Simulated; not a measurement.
# Cu4Al4O8, PBE: a self-consistent calculation at fixed positions

Program: an electronic-structure code (development build), plane waves with its own PAW datasets. The cell matches entry 1531583 of the Crystallography Open Database, at 0.994 times its volume per atom.

## Input

Lengths are in Å, energies in eV and positions fractional. Keys for the starting density, mixing and convergence are left out.

```yaml
crystal:
  lattice:
    - [2.81330725, 0.0, 11.24993565]
    - [-1.40665362, 2.43639992, 0.0]
    - [2.81330725, 0.0, -11.24993565]
  atoms:
    - { symbol: Cu, position: [0.29165, 0.6667, 0.04165] }
    - { symbol: Cu, position: [0.79165, 0.6667, 0.54165] }
    - { symbol: Cu, position: [0.2083, 0.3333, 0.4583] }
    - { symbol: Cu, position: [0.7083, 0.3333, 0.9583] }
    - { symbol: Al, position: [0.0, 0.0, 0.0] }
    - { symbol: Al, position: [0.5, 0.0, 0.5] }
    - { symbol: Al, position: [0.25, 0.0, 0.75] }
    - { symbol: Al, position: [0.75, 0.0, 0.25] }
    - { symbol: O, position: [0.2088, 0.6667, 0.1245] }
    - { symbol: O, position: [0.7088, 0.6667, 0.6245] }
    - { symbol: O, position: [0.12545, 0.3333, 0.54115] }
    - { symbol: O, position: [0.62545, 0.3333, 0.04115] }
    - { symbol: O, position: [0.3745, 0.6667, 0.9588] }
    - { symbol: O, position: [0.8745, 0.6667, 0.4588] }
    - { symbol: O, position: [0.2912, 0.3334, 0.3755] }
    - { symbol: O, position: [0.7912, 0.3334, 0.8755] }
kpoints:
  mp_grid: { grid: [4, 7, 4], shift: [0.5, 0.0, 0.5] }
magnetization:
  spin_polarized: true
scf:
  occupations: { method: fermi_dirac }
hamiltonian:
  pseudopotentials: { kind: paw }
  xc: pbe
basis:
  ecutwfc: 420
```

## Result

- Free energy: -33202.7808 eV per cell, -2075.1738 eV per atom (its zero depends on the PAW datasets)
- Energy extrapolated to zero smearing: -33202.7808 eV per cell
- Valence electrons: 136
- k-points at the start of the run: 56
- Spin: collinear, with every site's spin moment under 0.01 μB

Electrons near each atom are the smooth valence density's integral over a sphere (radii in Å: Cu 1.40, Al 1.40, O 0.95). The spheres may overlap, only waves up to 11 Å⁻¹ are summed, and the values aren't ionic charges.

| Atom | Electrons |
|---|---|
| Cu 1 | 18.94 |
| Cu 2 | 18.94 |
| Cu 3 | 18.94 |
| Cu 4 | 18.94 |
| Al 5 | 4.27 |
| Al 6 | 4.27 |
| Al 7 | 4.27 |
| Al 8 | 4.27 |
| O 9 | 5.89 |
| O 10 | 5.89 |
| O 11 | 5.89 |
| O 12 | 5.89 |
| O 13 | 5.89 |
| O 14 | 5.89 |
| O 15 | 5.89 |
| O 16 | 5.89 |

Long-wave Fourier components of the smooth valence density, as its integral over the cell times exp(-iG·r), in electrons:

| h k l | d, Å | Re | Im |
|---|---|---|---|
| 2 0 -2 | 5.625 | -40.6 | 0.00 |
| 4 0 -4 | 2.812 | 40.2 | 0.00 |
| 0 1 0 | 2.436 | -40.9 | 0.00 |
| 1 0 1 | 2.436 | -40.9 | -0.01 |
| 1 -1 1 | 2.436 | -41.0 | -0.01 |
| 1 1 -1 | 2.381 | 57.6 | 0.00 |
| 1 -1 -1 | 2.381 | -57.6 | 0.00 |
| 0 0 2 | 2.381 | 57.6 | 0.02 |
| 2 0 0 | 2.381 | -57.6 | -0.01 |
| 0 1 -2 | 2.381 | -57.6 | 0.02 |
| 2 -1 0 | 2.381 | 57.6 | 0.02 |
| 2 1 -2 | 2.236 | 17.8 | 0.00 |
| 2 -1 -2 | 2.236 | 17.8 | 0.00 |
| 1 0 -3 | 2.236 | 17.8 | 0.00 |

This state isn't known to be the ground state.
